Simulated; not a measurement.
# Cd2F4, BLYP: a self-consistent calculation at fixed positions

Program: an electronic-structure code (development build), plane waves with its own PAW datasets. The cell is strained, with displaced atoms. It was generated, and needn't be a real material.

## Input

Lengths are in Å, energies in eV and positions fractional. Keys for the starting density, mixing and convergence are left out.

```yaml
crystal:
  lattice:
    - [-2.631982, 5.231551, 2.61416]
    - [2.646081, 0.02111, 2.586039]
    - [2.664198, 2.630387, 0.002993]
  atoms:
    - { symbol: Cd, position: [0.031328, 0.015654, 0.955075] }
    - { symbol: Cd, position: [0.482262, 0.503633, 0.007733] }
    - { symbol: F, position: [0.144152, 0.391388, 0.264629] }
    - { symbol: F, position: [0.656182, 0.864086, 0.238955] }
    - { symbol: F, position: [0.390005, 0.107274, 0.733815] }
    - { symbol: F, position: [0.874594, 0.640928, 0.737535] }
kpoints:
  mp_grid: { grid: [3, 6, 6], shift: [0.5, 0.0, 0.5] }
magnetization:
  spin_polarized: false
scf:
  occupations: { method: fermi_dirac }
  lower_state_search: "off"
hamiltonian:
  pseudopotentials: { kind: paw }
  xc: blyp
basis:
  ecutwfc: 420
```

## Result

- Free energy: -19784.1034 eV per cell, -3297.3506 eV per atom (its zero depends on the PAW datasets)
- Energy extrapolated to zero smearing: -19784.1034 eV per cell
- Valence electrons: 68
- k-points at the start of the run: 54
- Spin: not polarised

Electrons near each atom are the smooth valence density's integral over a sphere (radii in Å: Cd 1.40, F 0.96). The spheres may overlap, only waves up to 11 Å⁻¹ are summed, and the values aren't ionic charges.

| Atom | Electrons |
|---|---|
| Cd 1 | 18.75 |
| Cd 2 | 18.80 |
| F 3 | 6.80 |
| F 4 | 6.71 |
| F 5 | 6.78 |
| F 6 | 6.71 |

Long-wave Fourier components of the smooth valence density, as its integral over the cell times exp(-iG·r), in electrons:

| h k l | d, Å | Re | Im |
|---|---|---|---|
| 1 0 0 | 6.053 | -0.26 | -4.55 |
| 0 1 1 | 3.194 | 0.15 | 5.67 |
| 1 0 1 | 3.161 | -0.58 | 0.41 |
| 0 1 0 | 3.123 | 0.10 | 0.50 |
| 1 1 1 | 3.037 | 29.7 | 0.12 |
| 0 0 1 | 3.032 | 25.5 | 3.10 |
| 2 0 0 | 3.027 | 23.3 | -1.73 |
| 1 -1 0 | 3.005 | 27.8 | 0.42 |
| 1 -1 -1 | 2.651 | 3.60 | 0.38 |
| 2 0 1 | 2.618 | 4.41 | 4.05 |
| 1 1 0 | 2.591 | 3.67 | -0.29 |
| 1 0 -1 | 2.411 | -1.36 | -5.90 |
| 2 1 1 | 2.402 | 0.10 | -5.10 |
| 2 -1 0 | 2.400 | 0.60 | -3.58 |

This state isn't known to be the ground state.
